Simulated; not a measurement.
# NaCs2ReO6, a composed functional: a self-consistent calculation at fixed positions

Program: an electronic-structure code (development build), plane waves with its own PAW datasets. The cell is a known structure type with other elements put in, then strained and with its atoms displaced. It was generated, and needn't be a real material.

## Input

Lengths are in Å, energies in eV and positions fractional. Keys for the starting density, mixing and convergence are left out.

```yaml
crystal:
  lattice:
    - [-0.009643, 4.244581, 4.268597]
    - [4.348081, -0.081579, 4.340534]
    - [4.225564, 4.194, 0.040937]
  atoms:
    - { symbol: Na, position: [0.528404, 0.471453, 0.520059] }
    - { symbol: Cs, position: [0.271127, 0.243332, 0.252721] }
    - { symbol: Cs, position: [0.757229, 0.734974, 0.759788] }
    - { symbol: Re, position: [0.97632, 0.968475, 0.99494] }
    - { symbol: O, position: [0.746514, 0.243723, 0.276047] }
    - { symbol: O, position: [0.207529, 0.789417, 0.222823] }
    - { symbol: O, position: [0.25106, 0.762582, 0.7404] }
    - { symbol: O, position: [0.763634, 0.265358, 0.741105] }
    - { symbol: O, position: [0.232406, 0.228879, 0.766103] }
    - { symbol: O, position: [0.754774, 0.78459, 0.22277] }
kpoints:
  mp_grid: { grid: [4, 4, 4], shift: [0.5, 0.0, 0.5] }
magnetization:
  spin_polarized: false
scf:
  occupations: { method: fermi_dirac, width: 0.0962 }
  lower_state_search: "off"
hamiltonian:
  pseudopotentials: { kind: paw }
  xc: { exchange: r2scan, correlation: pbe }
basis:
  ecutwfc: 500
```

## Result

- Free energy: -27145.4649 eV per cell, -2714.5465 eV per atom (its zero depends on the PAW datasets)
- Energy extrapolated to zero smearing: -27145.3119 eV per cell
- Valence electrons: 78
- k-points at the start of the run: 32
- Spin: not polarised

Electrons near each atom are the smooth valence density's integral over a sphere (radii in Å: Na 1.40, Cs 1.40, Re 1.40, O 0.95). The spheres may overlap, only waves up to 11 Å⁻¹ are summed, and the values aren't ionic charges.

| Atom | Electrons |
|---|---|
| Na 1 | 8.90 |
| Cs 2 | 6.74 |
| Cs 3 | 6.75 |
| Re 4 | 14.03 |
| O 5 | 5.43 |
| O 6 | 5.56 |
| O 7 | 5.58 |
| O 8 | 5.60 |
| O 9 | 5.44 |
| O 10 | 5.77 |

Long-wave Fourier components of the smooth valence density, as its integral over the cell times exp(-iG·r), in electrons:

| h k l | d, Å | Re | Im |
|---|---|---|---|
| 0 1 0 | 5.046 | 6.56 | 0.52 |
| 1 0 0 | 4.935 | 5.54 | 3.28 |
| 1 1 1 | 4.920 | 5.79 | 5.21 |
| 0 0 1 | 4.858 | 4.64 | 1.61 |
| 0 1 1 | 4.289 | 18.0 | 2.57 |
| 1 1 0 | 4.283 | 18.1 | 2.83 |
| 1 0 1 | 4.258 | 18.2 | -0.87 |
| 1 2 1 | 3.071 | 11.0 | 4.47 |
| 1 -1 0 | 3.070 | 11.9 | -5.58 |
| 0 1 -1 | 3.030 | 12.1 | 7.49 |
| 2 1 1 | 3.010 | 10.9 | -1.05 |
| 1 0 -1 | 2.992 | 11.8 | -0.49 |
| 1 1 2 | 2.977 | 11.0 | 1.25 |
| 0 2 1 | 2.627 | 2.58 | 1.15 |

This state isn't known to be the ground state.
